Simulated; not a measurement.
# Er8Ir2, r2SCAN: a self-consistent calculation at fixed positions

Program: an electronic-structure code (development build), plane waves with its own PAW datasets. The cell is a known structure type with other elements put in, at an estimated volume. It was generated, and needn't be a real material.

## Input

Lengths are in Å, energies in eV and positions fractional. Keys for the starting density, mixing and convergence are left out.

```yaml
crystal:
  lattice:
    - [-4.363023, 4.363023, 4.010276]
    - [4.363023, -4.363023, 4.010276]
    - [4.363023, 4.363023, -4.010276]
  atoms:
    - { symbol: Er, position: [0.2351, 0.9308, 0.3043] }
    - { symbol: Er, position: [0.6808, 0.8765, 0.1957] }
    - { symbol: Er, position: [0.6265, 0.9308, 0.6957] }
    - { symbol: Er, position: [0.6808, 0.4851, 0.8043] }
    - { symbol: Er, position: [0.5149, 0.3192, 0.1957] }
    - { symbol: Er, position: [0.0692, 0.7649, 0.6957] }
    - { symbol: Er, position: [0.1235, 0.3192, 0.8043] }
    - { symbol: Er, position: [0.0692, 0.3735, 0.3043] }
    - { symbol: Ir, position: [0.0, 0.0, 0.0] }
    - { symbol: Ir, position: [0.75, 0.25, 0.5] }
kpoints:
  mp_grid: { grid: [3, 3, 3], shift: [0.5, 0.5, 0.5] }
magnetization:
  spin_polarized: false
scf:
  occupations: { method: fermi_dirac }
  lower_state_search: standard
hamiltonian:
  pseudopotentials: { kind: paw }
  xc: r2scan
basis:
  ecutwfc: 500
```

## Result

- Free energy: -120675.3298 eV per cell, -12067.5330 eV per atom (its zero depends on the PAW datasets)
- Energy extrapolated to zero smearing: -120673.8314 eV per cell
- Valence electrons: 210
- k-points at the start of the run: 6
- Spin: not polarised

Electrons near each atom are the smooth valence density's integral over a sphere (radii in Å: Er 1.40, Ir 1.40). The spheres may overlap, only waves up to 11 Å⁻¹ are summed, and the values aren't ionic charges.

| Atom | Electrons |
|---|---|
| Er 1 | 20.00 |
| Er 2 | 20.00 |
| Er 3 | 20.00 |
| Er 4 | 20.00 |
| Er 5 | 20.00 |
| Er 6 | 20.00 |
| Er 7 | 20.00 |
| Er 8 | 20.00 |
| Ir 9 | 16.19 |
| Ir 10 | 16.19 |

Long-wave Fourier components of the smooth valence density, as its integral over the cell times exp(-iG·r), in electrons:

| h k l | d, Å | Re | Im |
|---|---|---|---|
| 0 1 0 | 5.905 | 16.5 | -16.5 |
| 0 1 -1 | 5.905 | 16.5 | 16.5 |
| 1 0 0 | 5.905 | 16.5 | 16.5 |
| 1 0 -1 | 5.905 | 16.5 | -16.5 |
| 1 -1 1 | 4.363 | 42.2 | 0.00 |
| 1 -1 -1 | 4.363 | 42.2 | 0.00 |
| 0 1 1 | 3.509 | -14.6 | -14.6 |
| 0 1 -2 | 3.509 | -14.6 | 14.6 |
| 1 0 1 | 3.509 | -14.6 | 14.6 |
| 1 0 -2 | 3.509 | -14.6 | -14.6 |
| 1 -2 0 | 3.509 | -14.6 | 14.6 |
| 1 -2 1 | 3.509 | -14.6 | -14.6 |
| 2 -1 0 | 3.509 | -14.6 | 14.6 |
| 2 -1 -1 | 3.509 | -14.6 | -14.6 |

This state isn't known to be the ground state.
